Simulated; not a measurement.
# Pb2Ni3S2Bi4P4, PBE: a self-consistent calculation at fixed positions

Program: an electronic-structure code (development build), plane waves with its own PAW datasets. The cell is a stack of two films. It was generated, and needn't be a real material.

## Input

Lengths are in Å, energies in eV and positions fractional. Keys for the starting density, mixing and convergence are left out.

```yaml
crystal:
  lattice:
    - [4.978081, -0.032355, -0.134455]
    - [-2.517058, 4.422586, 0.110445]
    - [-0.462701, 0.171733, 17.347319]
  atoms:
    - { symbol: Pb, position: [0.899368, 0.905362, 0.138609] }
    - { symbol: Pb, position: [0.229342, 0.556741, 0.297296] }
    - { symbol: Ni, position: [0.379308, 0.435454, 0.136971] }
    - { symbol: Ni, position: [0.235082, 0.095105, 0.298025] }
    - { symbol: Ni, position: [0.385517, 0.882653, 0.136143] }
    - { symbol: S, position: [0.624131, 0.270864, 0.226528] }
    - { symbol: S, position: [0.081522, 0.481599, 0.035181] }
    - { symbol: Bi, position: [0.516946, 0.957008, 0.417803] }
    - { symbol: Bi, position: [0.196759, 0.296926, 0.584619] }
    - { symbol: Bi, position: [0.893031, 0.610841, 0.73992] }
    - { symbol: Bi, position: [0.531952, 0.931274, 0.898906] }
    - { symbol: P, position: [0.197891, 0.263425, 0.4643] }
    - { symbol: P, position: [0.874871, 0.616168, 0.623003] }
    - { symbol: P, position: [0.519837, 0.922983, 0.786426] }
    - { symbol: P, position: [0.181726, 0.250912, 0.943098] }
kpoints:
  mp_grid: { grid: [4, 4, 1], shift: [0.0, 0.5, 0.5] }
magnetization:
  spin_polarized: false
scf:
  occupations: { method: fermi_dirac }
  lower_state_search: "off"
hamiltonian:
  pseudopotentials: { kind: paw }
  xc: pbe
basis:
  ecutwfc: 420
```

## Result

- Free energy: -95731.2965 eV per cell, -6382.0864 eV per atom (its zero depends on the PAW datasets)
- Energy extrapolated to zero smearing: -95731.1456 eV per cell
- Valence electrons: 174
- k-points at the start of the run: 8
- Spin: not polarised

Electrons near each atom are the smooth valence density's integral over a sphere (radii in Å: Pb 1.40, Ni 1.38, S 1.32, Bi 1.40, P 1.39). The spheres may overlap, only waves up to 11 Å⁻¹ are summed, and the values aren't ionic charges.

| Atom | Electrons |
|---|---|
| Pb 1 | 12.20 |
| Pb 2 | 12.17 |
| Ni 3 | 17.89 |
| Ni 4 | 17.84 |
| Ni 5 | 17.77 |
| S 6 | 5.45 |
| S 7 | 5.30 |
| Bi 8 | 12.79 |
| Bi 9 | 13.09 |
| Bi 10 | 13.21 |
| Bi 11 | 13.31 |
| P 12 | 4.85 |
| P 13 | 5.06 |
| P 14 | 5.31 |
| P 15 | 4.25 |

Long-wave Fourier components of the smooth valence density, as its integral over the cell times exp(-iG·r), in electrons:

| h k l | d, Å | Re | Im |
|---|---|---|---|
| 0 0 1 | 17.326 | 12.3 | -42.4 |
| 0 0 2 | 8.663 | -24.7 | -20.3 |
| 0 0 3 | 5.775 | -16.8 | -4.45 |
| 0 1 0 | 4.405 | 13.3 | 1.60 |
| 1 -1 0 | 4.353 | -0.60 | 9.30 |
| 0 0 4 | 4.332 | -32.0 | -0.60 |
| 1 0 0 | 4.308 | -19.4 | -42.8 |
| 0 1 1 | 4.289 | -3.82 | 1.41 |
| 1 -1 -1 | 4.279 | -10.2 | 15.4 |
| 0 1 -1 | 4.250 | 9.91 | 29.3 |
| 1 0 -1 | 4.218 | 24.3 | -14.6 |
| 1 -1 1 | 4.167 | -1.13 | -2.81 |
| 1 0 1 | 4.145 | -49.1 | 22.0 |
| 1 -1 -2 | 3.981 | 0.53 | 47.5 |

This state isn't known to be the ground state.
